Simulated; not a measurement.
# ClSiSc3, a composed functional: a self-consistent calculation at fixed positions

Program: an electronic-structure code (development build), plane waves with its own PAW datasets. The cell is a known structure type with other elements put in, at an estimated volume. It was generated, and needn't be a real material.

## Input

Lengths are in Å, energies in eV and positions fractional. Keys for the starting density, mixing and convergence are left out.

```yaml
crystal:
  lattice:
    - [4.670896, 0.0, 0.0]
    - [0.0, 4.670896, 0.0]
    - [0.0, 0.0, 4.670896]
  atoms:
    - { symbol: Cl, position: [0.0, 0.0, 0.0] }
    - { symbol: Si, position: [0.5, 0.5, 0.5] }
    - { symbol: Sc, position: [0.0, 0.5, 0.5] }
    - { symbol: Sc, position: [0.5, 0.0, 0.5] }
    - { symbol: Sc, position: [0.5, 0.5, 0.0] }
kpoints:
  mp_grid: { grid: [4, 4, 4], shift: [0.5, 0.5, 0.5] }
magnetization:
  spin_polarized: false
scf:
  occupations: { method: fermi_dirac, width: 0.0675 }
  lower_state_search: "off"
hamiltonian:
  pseudopotentials: { kind: paw }
  xc: { exchange: rpw86, correlation: none }
basis:
  ecutwfc: 420
```

## Result

- Free energy: -8102.4631 eV per cell, -1620.4926 eV per atom (its zero depends on the PAW datasets)
- Energy extrapolated to zero smearing: -8102.3974 eV per cell
- Valence electrons: 44
- k-points at the start of the run: 4
- Spin: not polarised

Electrons near each atom are the smooth valence density's integral over a sphere (radii in Å: Cl 1.28, Si 1.40, Sc 1.40). The spheres may overlap, only waves up to 11 Å⁻¹ are summed, and the values aren't ionic charges.

| Atom | Electrons |
|---|---|
| Cl 1 | 6.14 |
| Si 2 | 4.42 |
| Sc 3 | 9.86 |
| Sc 4 | 9.86 |
| Sc 5 | 9.86 |

Long-wave Fourier components of the smooth valence density, as its integral over the cell times exp(-iG·r), in electrons:

| h k l | d, Å | Re | Im |
|---|---|---|---|
| 0 0 1 | 4.671 | -5.94 | 0.00 |
| 0 1 0 | 4.671 | -5.94 | 0.00 |
| 1 0 0 | 4.671 | -5.94 | 0.00 |
| 0 1 1 | 3.303 | -1.19 | 0.00 |
| 0 1 -1 | 3.303 | -1.19 | 0.00 |
| 1 0 1 | 3.303 | -1.19 | 0.00 |
| 1 0 -1 | 3.303 | -1.19 | 0.00 |
| 1 1 0 | 3.303 | -1.19 | 0.00 |
| 1 -1 0 | 3.303 | -1.19 | 0.00 |
| 1 1 1 | 2.697 | 19.5 | 0.00 |
| 1 1 -1 | 2.697 | 19.5 | 0.00 |
| 1 -1 1 | 2.697 | 19.5 | 0.00 |
| 1 -1 -1 | 2.697 | 19.5 | 0.00 |
| 0 0 2 | 2.335 | 17.5 | 0.00 |

This state isn't known to be the ground state.
